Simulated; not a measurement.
# Li2Br4Rb2, PBE: a self-consistent calculation at fixed positions

Program: an electronic-structure code (development build), plane waves with its own PAW datasets. The cell is strained, with displaced atoms. It was generated, and needn't be a real material.

## Input

Lengths are in Å, energies in eV and positions fractional. Keys for the starting density, mixing and convergence are left out.

```yaml
crystal:
  lattice:
    - [-0.017974, 4.406812, 0.004011]
    - [7.717945, -2.234544, -0.01265]
    - [0.010777, -0.007036, -7.741572]
  atoms:
    - { symbol: Li, position: [0.112689, 0.209475, 0.236728] }
    - { symbol: Li, position: [0.934565, 0.804151, 0.764999] }
    - { symbol: Br, position: [0.003802, 0.013036, 0.003087] }
    - { symbol: Br, position: [0.997641, 0.008285, 0.491483] }
    - { symbol: Br, position: [0.278905, 0.587317, 0.756345] }
    - { symbol: Br, position: [0.677352, 0.397792, 0.258075] }
    - { symbol: Rb, position: [0.602589, 0.263842, 0.756934] }
    - { symbol: Rb, position: [0.380634, 0.757528, 0.237247] }
kpoints:
  mp_grid: { grid: [4, 3, 3], shift: [0.0, 0.0, 0.0] }
magnetization:
  spin_polarized: false
scf:
  occupations: { method: fermi_dirac }
  lower_state_search: "off"
hamiltonian:
  pseudopotentials: { kind: paw }
  xc: pbe
basis:
  ecutwfc: 420
```

## Result

- Free energy: -18089.9355 eV per cell, -2261.2419 eV per atom (its zero depends on the PAW datasets)
- Energy extrapolated to zero smearing: -18089.9355 eV per cell
- Valence electrons: 52
- k-points at the start of the run: 19
- Spin: not polarised

Electrons near each atom are the smooth valence density's integral over a sphere (radii in Å: Li 1.40, Br 1.40, Rb 1.40). The spheres may overlap, only waves up to 11 Å⁻¹ are summed, and the values aren't ionic charges.

| Atom | Electrons |
|---|---|
| Li 1 | 2.77 |
| Li 2 | 2.58 |
| Br 3 | 6.16 |
| Br 4 | 6.12 |
| Br 5 | 6.09 |
| Br 6 | 6.09 |
| Rb 7 | 7.45 |
| Rb 8 | 7.44 |

Long-wave Fourier components of the smooth valence density, as its integral over the cell times exp(-iG·r), in electrons:

| h k l | d, Å | Re | Im |
|---|---|---|---|
| 0 0 1 | 7.742 | 1.31 | -0.46 |
| 0 1 0 | 7.709 | 3.32 | -1.40 |
| 0 1 1 | 5.470 | 2.90 | -1.03 |
| 0 1 -1 | 5.455 | -2.66 | 1.80 |
| 1 -1 0 | 4.246 | 2.62 | -0.88 |
| 1 0 0 | 4.228 | 0.96 | -1.46 |
| 0 0 2 | 3.871 | -14.7 | 0.70 |
| 0 2 0 | 3.854 | -2.61 | 0.90 |
| 1 -1 -1 | 3.727 | -3.17 | 0.71 |
| 1 -1 1 | 3.719 | 2.82 | 0.03 |
| 1 0 -1 | 3.712 | 1.11 | -1.40 |
| 1 0 1 | 3.709 | -1.37 | 0.03 |
| 0 1 2 | 3.463 | 13.0 | -0.43 |
| 0 1 -2 | 3.455 | 11.7 | 0.22 |

This state isn't known to be the ground state.
